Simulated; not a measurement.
# GeAg2Se4Ba, revPBE0: a self-consistent calculation at fixed positions

Program: an electronic-structure code (development build), plane waves with its own PAW datasets. The cell is a known structure type with other elements put in, at an estimated volume. It was generated, and needn't be a real material.

## Input

Lengths are in Å, energies in eV and positions fractional. Keys for the starting density, mixing and convergence are left out.

```yaml
crystal:
  lattice:
    - [-3.549844, 3.549844, 4.167999]
    - [3.549844, -3.549844, 4.167999]
    - [3.549844, 3.549844, -4.167999]
  atoms:
    - { symbol: Ge, position: [0.5, 0.5, 0.0] }
    - { symbol: Ag, position: [0.75, 0.25, 0.5] }
    - { symbol: Ag, position: [0.25, 0.75, 0.5] }
    - { symbol: Se, position: [0.5323, 0.5323, 0.3766] }
    - { symbol: Se, position: [0.4677, 0.8443, 0.0] }
    - { symbol: Se, position: [0.1557, 0.1557, 0.6234] }
    - { symbol: Se, position: [0.8443, 0.4677, 0.0] }
    - { symbol: Ba, position: [0.0, 0.0, 0.0] }
kpoints:
  mp_grid: { grid: [2, 2, 2], shift: [0, 0, 0] }
magnetization:
  spin_polarized: false
scf:
  occupations: { method: gaussian, width: 0.023 }
hamiltonian:
  pseudopotentials: { kind: paw }
  xc: revpbe0
basis:
  ecutwfc: 420
```

## Result

The hybrid ran on the mesh above. Its free energy and density were then corrected to a 4×4×4 mesh, by adding the change that a revPBE run showed between the two meshes.

- Free energy: -47353.6737 eV per cell, -5919.2092 eV per atom (its zero depends on the PAW datasets)
- Valence electrons: 126
- k-points at the start of the run: 4
- Spin: not polarised

Electrons near each atom are the smooth valence density's integral over a sphere (radii in Å: Ge 1.40, Ag 1.40, Se 1.40, Ba 1.40). The spheres may overlap, only waves up to 11 Å⁻¹ are summed, and the values aren't ionic charges.

| Atom | Electrons |
|---|---|
| Ge 1 | 13.37 |
| Ag 2 | 17.99 |
| Ag 3 | 17.99 |
| Se 4 | 15.17 |
| Se 5 | 15.17 |
| Se 6 | 15.17 |
| Se 7 | 15.17 |
| Ba 8 | 7.32 |

Long-wave Fourier components of the smooth valence density, as the integral over the cell of the density times exp(-iG·r), in electrons:

| h k l | d, Å | Re | Im |
|---|---|---|---|
| 0 1 0 | 5.405 | -17.2 | 0.00 |
| 0 1 -1 | 5.405 | -17.2 | 0.00 |
| 1 0 0 | 5.405 | -17.2 | 0.00 |
| 1 0 -1 | 5.405 | -17.2 | 0.00 |
| 0 0 1 | 5.020 | -6.35 | 0.00 |
| 1 -1 0 | 5.020 | -6.35 | 0.00 |
| 1 1 -1 | 4.168 | -33.5 | 0.00 |
| 1 -1 1 | 3.550 | 8.61 | 0.00 |
| 1 -1 -1 | 3.550 | 8.61 | 0.00 |
| 0 2 -1 | 3.207 | 37.8 | 36.1 |
| 1 1 0 | 3.207 | 37.8 | -36.1 |
| 1 1 -2 | 3.207 | 37.8 | -36.1 |
| 2 0 -1 | 3.207 | 37.8 | 36.1 |
| 0 1 1 | 2.967 | 0.35 | 23.4 |

This state isn't known to be the ground state.
